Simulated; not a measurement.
# PbRb2Cl5, r2SCAN with spin-orbit coupling: a self-consistent calculation at fixed positions

Program: an electronic-structure code (development build), plane waves with its own PAW datasets. The cell is a crystal's, with a point defect. It was generated, and needn't be a real material.

## Input

Lengths are in Å, energies in eV and positions fractional. Keys for the starting density, mixing and convergence are left out.

```yaml
crystal:
  lattice:
    - [-0.156715, 4.835781, 4.911836]
    - [4.865845, -0.17166, 4.926782]
    - [4.93953, 4.924412, -0.245346]
  atoms:
    - { symbol: Pb, position: [0.998858, 0.007406, 0.012065] }
    - { symbol: Rb, position: [0.249391, 0.251948, 0.271989] }
    - { symbol: Rb, position: [0.740374, 0.740176, 0.75638] }
    - { symbol: Cl, position: [0.763127, 0.242522, 0.243443] }
    - { symbol: Cl, position: [0.255514, 0.740161, 0.251106] }
    - { symbol: Cl, position: [0.2547, 0.757083, 0.73488] }
    - { symbol: Cl, position: [0.762185, 0.2612, 0.746826] }
    - { symbol: Cl, position: [0.785131, 0.746749, 0.238654] }
kpoints:
  mp_grid: { grid: [3, 3, 3], shift: [0.0, 0.0, 0.0] }
magnetization:
  noncollinear: true
  spin_orbit: true
scf:
  occupations: { method: fermi_dirac, width: 0.043 }
hamiltonian:
  pseudopotentials: { kind: paw_fr }
  xc: r2scan
basis:
  ecutwfc: 500
```

## Result

- Free energy: -23862.6784 eV per cell, -2982.8348 eV per atom (its zero depends on the PAW datasets)
- Energy extrapolated to zero smearing: -23862.6710 eV per cell
- Valence electrons: 67
- k-points at the start of the run: 14
- Spin: spinor wavefunctions, with every site's spin moment under 0.01 μB

Electrons near each atom are the smooth valence density's integral over a sphere (radii in Å: Pb 1.40, Rb 1.40, Cl 1.28). The spheres may overlap, only waves up to 11 Å⁻¹ are summed, and the values aren't ionic charges.

| Atom | Electrons |
|---|---|
| Pb 1 | 12.23 |
| Rb 2 | 7.44 |
| Rb 3 | 7.44 |
| Cl 4 | 6.31 |
| Cl 5 | 6.25 |
| Cl 6 | 6.21 |
| Cl 7 | 6.24 |
| Cl 8 | 6.29 |

Long-wave Fourier components of the smooth valence density, as its integral over the cell times exp(-iG·r), in electrons:

| h k l | d, Å | Re | Im |
|---|---|---|---|
| 0 0 1 | 5.922 | 10.6 | -6.75 |
| 0 1 0 | 5.809 | 10.5 | 5.53 |
| 1 0 0 | 5.786 | 12.8 | 5.79 |
| 1 1 1 | 5.548 | 14.2 | 4.52 |
| 1 1 0 | 5.033 | 14.7 | -1.37 |
| 0 1 1 | 4.976 | 3.23 | -0.70 |
| 1 0 1 | 4.960 | 3.19 | -0.13 |
| 0 1 -1 | 3.630 | 14.5 | 1.15 |
| 1 0 -1 | 3.624 | 14.7 | 3.78 |
| 1 -1 0 | 3.546 | 5.58 | 0.46 |
| 1 1 2 | 3.481 | 5.32 | -3.34 |
| 1 2 1 | 3.459 | 13.7 | -1.60 |
| 2 1 1 | 3.443 | 14.2 | 1.05 |
| 1 1 -1 | 3.108 | 5.52 | -3.40 |

This state isn't known to be the ground state.
